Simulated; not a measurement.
# U6Si2, r2SCAN: a self-consistent calculation at fixed positions

Program: an electronic-structure code (development build), plane waves with its own PAW datasets. The cell matches entry 2106537 of the Crystallography Open Database, at 1.000 times its volume per atom.

## Input

Lengths are in Å, energies in eV and positions fractional. Keys for the starting density, mixing and convergence are left out.

```yaml
crystal:
  lattice:
    - [-3.0165, 3.0165, 4.345]
    - [3.0165, -3.0165, 4.345]
    - [3.0165, 3.0165, -4.345]
  atoms:
    - { symbol: U, position: [0.726, 0.226, 0.952] }
    - { symbol: U, position: [0.226, 0.274, 0.5] }
    - { symbol: U, position: [0.274, 0.774, 0.048] }
    - { symbol: U, position: [0.774, 0.726, 0.5] }
    - { symbol: U, position: [0.75, 0.25, 0.5] }
    - { symbol: U, position: [0.25, 0.75, 0.5] }
    - { symbol: Si, position: [0.25, 0.25, 0.0] }
    - { symbol: Si, position: [0.75, 0.75, 0.0] }
kpoints:
  mp_grid: { grid: [4, 4, 4], shift: [0.5, 0.5, 0.5] }
magnetization:
  spin_polarized: false
scf:
  occupations: { method: fermi_dirac }
  lower_state_search: standard
hamiltonian:
  pseudopotentials: { kind: paw }
  xc: r2scan
basis:
  ecutwfc: 500
```

## Result

- Free energy: -85874.6542 eV per cell, -10734.3318 eV per atom (its zero depends on the PAW datasets)
- Energy extrapolated to zero smearing: -85874.4007 eV per cell
- Valence electrons: 92
- k-points at the start of the run: 11
- Spin: not polarised

Electrons near each atom are the smooth valence density's integral over a sphere (radii in Å: U 1.40, Si 1.40). The spheres may overlap, only waves up to 11 Å⁻¹ are summed, and the values aren't ionic charges.

| Atom | Electrons |
|---|---|
| U 1 | 11.35 |
| U 2 | 11.35 |
| U 3 | 11.35 |
| U 4 | 11.35 |
| U 5 | 11.37 |
| U 6 | 11.37 |
| Si 7 | 3.56 |
| Si 8 | 3.56 |

Long-wave Fourier components of the smooth valence density, as the integral over the cell of the density times exp(-iG·r), in electrons:

| h k l | d, Å | Re | Im |
|---|---|---|---|
| 1 1 -1 | 4.345 | 13.1 | 0.00 |
| 0 0 1 | 4.266 | -13.7 | 0.00 |
| 1 -1 0 | 4.266 | -13.7 | 0.00 |
| 0 2 -1 | 3.044 | 8.20 | 0.00 |
| 1 1 0 | 3.044 | 8.20 | 0.00 |
| 1 1 -2 | 3.044 | 8.20 | 0.00 |
| 2 0 -1 | 3.044 | 8.20 | 0.00 |
| 1 -1 1 | 3.017 | -7.58 | 0.00 |
| 1 -1 -1 | 3.017 | -7.58 | 0.00 |
| 2 -1 -1 | 2.577 | -4.71 | 0.00 |
| 0 1 1 | 2.577 | 4.71 | 0.00 |
| 0 1 -2 | 2.577 | -4.71 | 0.00 |
| 1 0 1 | 2.577 | -4.71 | 0.00 |
| 1 0 -2 | 2.577 | 4.71 | 0.00 |

This state isn't known to be the ground state.
